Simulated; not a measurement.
# Na4Ag2As2, PBEsol: a self-consistent calculation at fixed positions

Program: an electronic-structure code (development build), plane waves with its own PAW datasets. The cell is strained, with displaced atoms. It was generated, and needn't be a real material.

## Input

Lengths are in Å, energies in eV and positions fractional. Keys for the starting density, mixing and convergence are left out.

```yaml
crystal:
  lattice:
    - [4.363525, 3.628003, -0.048133]
    - [4.433977, -3.712144, -0.05384]
    - [0.06485, -0.004334, -5.526076]
  atoms:
    - { symbol: Na, position: [0.667978, 0.999501, 0.701462] }
    - { symbol: Na, position: [0.360513, 0.045935, 0.220861] }
    - { symbol: Na, position: [0.938667, 0.659265, 0.247092] }
    - { symbol: Na, position: [0.020739, 0.275376, 0.805855] }
    - { symbol: Ag, position: [0.487262, 0.544044, 0.971368] }
    - { symbol: Ag, position: [0.465161, 0.479013, 0.523945] }
    - { symbol: As, position: [0.190725, 0.775314, 0.748913] }
    - { symbol: As, position: [0.758722, 0.211196, 0.242751] }
kpoints:
  mp_grid: { grid: [3, 3, 3], shift: [0.0, 0.5, 0.5] }
magnetization:
  spin_polarized: false
scf:
  occupations: { method: fermi_dirac }
  lower_state_search: "off"
hamiltonian:
  pseudopotentials: { kind: paw }
  xc: pbesol
basis:
  ecutwfc: 420
```

## Result

- Free energy: -30575.9819 eV per cell, -3821.9977 eV per atom (its zero depends on the PAW datasets)
- Energy extrapolated to zero smearing: -30575.9815 eV per cell
- Valence electrons: 104
- k-points at the start of the run: 14
- Spin: not polarised

Electrons near each atom are the smooth valence density's integral over a sphere (radii in Å: Na 1.40, Ag 1.40, As 1.40). The spheres may overlap, only waves up to 11 Å⁻¹ are summed, and the values aren't ionic charges.

| Atom | Electrons |
|---|---|
| Na 1 | 8.32 |
| Na 2 | 8.34 |
| Na 3 | 8.27 |
| Na 4 | 8.30 |
| Ag 5 | 18.27 |
| Ag 6 | 18.23 |
| As 7 | 14.23 |
| As 8 | 14.08 |

Long-wave Fourier components of the smooth valence density, as the integral over the cell of the density times exp(-iG·r), in electrons:

| h k l | d, Å | Re | Im |
|---|---|---|---|
| 0 1 0 | 5.689 | -17.3 | -0.84 |
| 1 0 0 | 5.582 | -21.1 | -1.27 |
| 0 0 1 | 5.525 | 2.38 | 4.73 |
| 1 1 0 | 4.397 | 35.6 | 6.73 |
| 0 1 1 | 3.995 | -13.5 | -0.21 |
| 1 0 1 | 3.954 | 18.1 | -0.54 |
| 0 1 -1 | 3.932 | 11.8 | 5.39 |
| 1 0 -1 | 3.900 | -12.8 | -0.57 |
| 1 -1 0 | 3.670 | -1.03 | 3.56 |
| 1 1 1 | 3.480 | 0.36 | -1.45 |
| 1 1 -1 | 3.402 | -0.15 | -22.4 |
| 1 -1 -1 | 3.058 | 16.4 | -2.79 |
| 1 -1 1 | 3.055 | -18.0 | 8.36 |
| 0 2 0 | 2.844 | 7.33 | -12.1 |

This state isn't known to be the ground state.
